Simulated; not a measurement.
# Au3In3La3, PBE: a self-consistent calculation at fixed positions

Program: an electronic-structure code (development build), plane waves with its own PAW datasets. The cell matches entry 1510189 of the Crystallography Open Database, at 1.035 times its volume per atom.

## Input

Lengths are in Å, energies in eV and positions fractional. Keys for the starting density, mixing and convergence are left out.

```yaml
crystal:
  lattice:
    - [7.815251, 0.0, 0.0]
    - [-3.907625, 6.768207, 0.0]
    - [0.0, 0.0, 4.364282]
  atoms:
    - { symbol: Au, position: [0.0, 0.0, 0.5] }
    - { symbol: In, position: [0.245, 0.0, 0.0] }
    - { symbol: In, position: [0.755, 0.755, 0.0] }
    - { symbol: In, position: [0.0, 0.245, 0.0] }
    - { symbol: Au, position: [0.3333, 0.6667, 0.0] }
    - { symbol: Au, position: [0.6667, 0.3333, 0.0] }
    - { symbol: La, position: [0.585, 0.0, 0.5] }
    - { symbol: La, position: [0.415, 0.415, 0.5] }
    - { symbol: La, position: [0.0, 0.585, 0.5] }
kpoints:
  mp_grid: { grid: [3, 3, 4], shift: [0.0, 0.0, 0.0] }
magnetization:
  spin_polarized: false
scf:
  occupations: { method: fermi_dirac }
  lower_state_search: "off"
hamiltonian:
  pseudopotentials: { kind: paw }
  xc: pbe
basis:
  ecutwfc: 420
```

## Result

- Free energy: -74998.7111 eV per cell, -8333.1901 eV per atom (its zero depends on the PAW datasets)
- Energy extrapolated to zero smearing: -74998.6112 eV per cell
- Valence electrons: 129
- k-points at the start of the run: 12
- Spin: not polarised

Electrons near each atom are the smooth valence density's integral over a sphere (radii in Å: Au 1.40, In 1.40, La 1.40). The spheres may overlap, only waves up to 11 Å⁻¹ are summed, and the values aren't ionic charges.

| Atom | Electrons |
|---|---|
| Au 1 | 17.89 |
| In 2 | 11.50 |
| In 3 | 11.50 |
| In 4 | 11.50 |
| Au 5 | 17.88 |
| Au 6 | 17.88 |
| La 7 | 8.19 |
| La 8 | 8.19 |
| La 9 | 8.19 |

Long-wave Fourier components of the smooth valence density, as its integral over the cell times exp(-iG·r), in electrons:

| h k l | d, Å | Re | Im |
|---|---|---|---|
| 0 1 0 | 6.768 | 5.91 | 0.00 |
| 1 0 0 | 6.768 | 5.91 | 0.00 |
| 1 -1 0 | 6.768 | 5.89 | 0.00 |
| 0 0 1 | 4.364 | 24.9 | 0.00 |
| 1 1 0 | 3.908 | 26.7 | -6.90 |
| 1 -2 0 | 3.908 | 26.7 | -6.90 |
| 2 -1 0 | 3.908 | 26.7 | 6.90 |
| 0 1 1 | 3.668 | -14.1 | 0.00 |
| 0 1 -1 | 3.668 | -14.1 | 0.00 |
| 1 0 1 | 3.668 | -14.1 | 0.00 |
| 1 0 -1 | 3.668 | -14.1 | 0.00 |
| 1 -1 1 | 3.668 | -14.1 | 0.00 |
| 1 -1 -1 | 3.668 | -14.1 | 0.00 |
| 0 2 0 | 3.384 | 1.01 | 0.00 |

This state isn't known to be the ground state.
